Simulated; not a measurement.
# Ni2Sc3S8Li, PBE: a self-consistent calculation at fixed positions

Program: an electronic-structure code (development build), plane waves with its own PAW datasets. The cell is a known structure type with other elements put in, at an estimated volume. It was generated, and needn't be a real material.

## Input

Lengths are in Å, energies in eV and positions fractional. Keys for the starting density, mixing and convergence are left out.

```yaml
crystal:
  lattice:
    - [3.6815782, 6.37668016, 0.0]
    - [-3.6815782, 6.37668016, 0.0]
    - [0.0, 0.0, 5.89751077]
  atoms:
    - { symbol: Ni, position: [0.66667, 0.66666, 0.39747], spin: 2.0 }
    - { symbol: Ni, position: [0.33333, 0.33334, 0.60253], spin: -2.0 }
    - { symbol: Sc, position: [0.5, 0.5, 0.0] }
    - { symbol: Sc, position: [0.0, 0.5, 0.0] }
    - { symbol: Sc, position: [0.5, 0.0, 0.0] }
    - { symbol: S, position: [0.66667, 0.66666, 0.76784] }
    - { symbol: S, position: [0.33333, 0.33334, 0.23216] }
    - { symbol: S, position: [0.3558, 0.8221, 0.23651] }
    - { symbol: S, position: [0.8221, 0.3558, 0.23651] }
    - { symbol: S, position: [0.8221, 0.8221, 0.23651] }
    - { symbol: S, position: [0.1779, 0.1779, 0.76349] }
    - { symbol: S, position: [0.1779, 0.6442, 0.76349] }
    - { symbol: S, position: [0.6442, 0.1779, 0.76349] }
    - { symbol: Li, position: [0.0, 0.0, 0.5] }
kpoints:
  mp_grid: { grid: [3, 3, 3], shift: [0.0, 0.0, 0.0] }
magnetization:
  spin_polarized: true
scf:
  occupations: { method: fermi_dirac }
hamiltonian:
  pseudopotentials: { kind: paw }
  xc: pbe
basis:
  ecutwfc: 420
```

## Result

- Free energy: -25523.8926 eV per cell, -1823.1352 eV per atom (its zero depends on the PAW datasets)
- Energy extrapolated to zero smearing: -25523.7654 eV per cell
- Valence electrons: 120
- k-points at the start of the run: 7
- Spin: collinear
- Total spin moment of the cell: about 0.0 μB

Electrons near each atom are the smooth valence density's integral over a sphere (radii in Å: Ni 1.38, Sc 1.40, S 1.32, Li 1.40). The spheres may overlap, only waves up to 11 Å⁻¹ are summed, and the values aren't ionic charges. The spin moments are the program's own, from other spheres that don't overlap.

| Atom | Electrons | Spin moment, μB |
|---|---|---|
| Ni 1 | 17.97 | 0.89 |
| Ni 2 | 17.97 | -0.89 |
| Sc 3 | 9.83 | 0.00 |
| Sc 4 | 9.83 | 0.00 |
| Sc 5 | 9.83 | 0.00 |
| S 6 | 5.52 | 0.05 |
| S 7 | 5.52 | -0.05 |
| S 8 | 5.41 | 0.10 |
| S 9 | 5.41 | 0.10 |
| S 10 | 5.41 | 0.10 |
| S 11 | 5.41 | -0.10 |
| S 12 | 5.41 | -0.10 |
| S 13 | 5.41 | -0.10 |
| Li 14 | 2.47 | 0.00 |

Long-wave Fourier components of the smooth valence density, as its integral over the cell times exp(-iG·r), in electrons:

| h k l | d, Å | Re | Im |
|---|---|---|---|
| 0 1 0 | 6.377 | -26.0 | 0.00 |
| 1 0 0 | 6.377 | -26.0 | 0.00 |
| 1 1 0 | 6.377 | -26.0 | 0.00 |
| 0 0 1 | 5.897 | 2.29 | 0.00 |
| 0 1 1 | 4.330 | 19.1 | 0.00 |
| 0 1 -1 | 4.330 | -15.4 | 0.00 |
| 1 0 1 | 4.330 | 19.1 | 0.00 |
| 1 0 -1 | 4.330 | -15.4 | 0.00 |
| 1 1 1 | 4.330 | -15.4 | 0.00 |
| 1 1 -1 | 4.330 | 19.1 | 0.00 |
| 1 2 0 | 3.682 | 24.3 | 0.00 |
| 1 -1 0 | 3.682 | 24.3 | 0.00 |
| 2 1 0 | 3.682 | 24.3 | 0.00 |
| 0 2 0 | 3.188 | -3.69 | 0.00 |

This state isn't known to be the ground state.
